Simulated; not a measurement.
# N2Nb2Cr2, BLYP +U: a self-consistent calculation at fixed positions

Program: an electronic-structure code (development build), plane waves with its own PAW datasets. The cell is a slab in vacuum. It was generated, and needn't be a real material.

## Input

Lengths are in Å, energies in eV and positions fractional. Keys for the starting density, mixing and convergence are left out.

```yaml
crystal:
  lattice:
    - [7.326837, 0.0, 0.0]
    - [0.022899, 2.890832, 0.0]
    - [0.0, 0.0, 14.202284]
  atoms:
    - { symbol: "N", position: [0.33915, 0.010041, 0.161331], spin: 0.0 }
    - { symbol: "N", position: [0.646735, 0.49942, 0.049795], spin: 0.0 }
    - { symbol: Nb, position: [0.689819, 0.004126, 0.158949], spin: 1.0 }
    - { symbol: Nb, position: [0.339951, 0.538798, 0.057131], spin: -1.0 }
    - { symbol: Cr, position: [0.069629, 0.978908, 0.152421], spin: 3.0 }
    - { symbol: Cr, position: [0.910592, 0.449126, 0.059877], spin: -3.0 }
kpoints:
  mp_grid: { grid: [3, 6, 1], shift: [0.0, 0.5, 0.0] }
magnetization:
  spin_polarized: true
scf:
  occupations: { method: cold, width: 0.2601 }
hamiltonian:
  pseudopotentials: { kind: paw }
  xc: blyp
  hubbard:
    projectors: all-electron-ortho-atomic
    sites:
      - { species: Cr, l: d, u_eff: 1.79 }
      - { species: Nb, l: d, u_eff: 3.87 }
basis:
  ecutwfc: 420
```

## Result

- Free energy: -16655.9117 eV per cell, -2775.9853 eV per atom (its zero depends on the PAW datasets)
- Energy extrapolated to zero smearing: -16655.9079 eV per cell
- Valence electrons: 64
- k-points at the start of the run: 9
- Spin: collinear
- Total spin moment of the cell: about 0.7 μB

Electrons near each atom are the smooth valence density's integral over a sphere (radii in Å: N 1.02, Nb 1.40, Cr 1.40). The spheres may overlap, only waves up to 11 Å⁻¹ are summed, and the values aren't ionic charges. The spin moments are the program's own, from other spheres that don't overlap.

| Atom | Electrons | Spin moment, μB |
|---|---|---|
| N 1 | 4.91 | 0.03 |
| N 2 | 4.93 | 0.01 |
| Nb 3 | 11.53 | 0.90 |
| Nb 4 | 11.54 | -0.61 |
| Cr 5 | 13.77 | 2.48 |
| Cr 6 | 13.90 | -2.31 |

Long-wave Fourier components of the smooth valence density, as the integral over the cell of the density times exp(-iG·r), in electrons:

| h k l | d, Å | Re | Im |
|---|---|---|---|
| 0 0 1 | 14.202 | 46.5 | -36.9 |
| 1 0 0 | 7.327 | 6.97 | 2.13 |
| 0 0 2 | 7.101 | 10.6 | -45.8 |
| 1 0 1 | 6.511 | 6.03 | -3.30 |
| 1 0 -1 | 6.511 | 3.77 | 6.43 |
| 1 0 2 | 5.099 | 1.38 | -5.84 |
| 1 0 -2 | 5.099 | -1.10 | 7.42 |
| 0 0 3 | 4.734 | -13.2 | -27.8 |
| 1 0 3 | 3.976 | -2.89 | -3.64 |
| 1 0 -3 | 3.976 | -5.12 | 5.24 |
| 2 0 0 | 3.663 | -0.90 | 2.92 |
| 0 0 4 | 3.551 | -13.1 | -6.42 |
| 2 0 1 | 3.547 | -3.22 | 6.59 |
| 2 0 -1 | 3.547 | 2.73 | 5.26 |

This state isn't known to be the ground state.
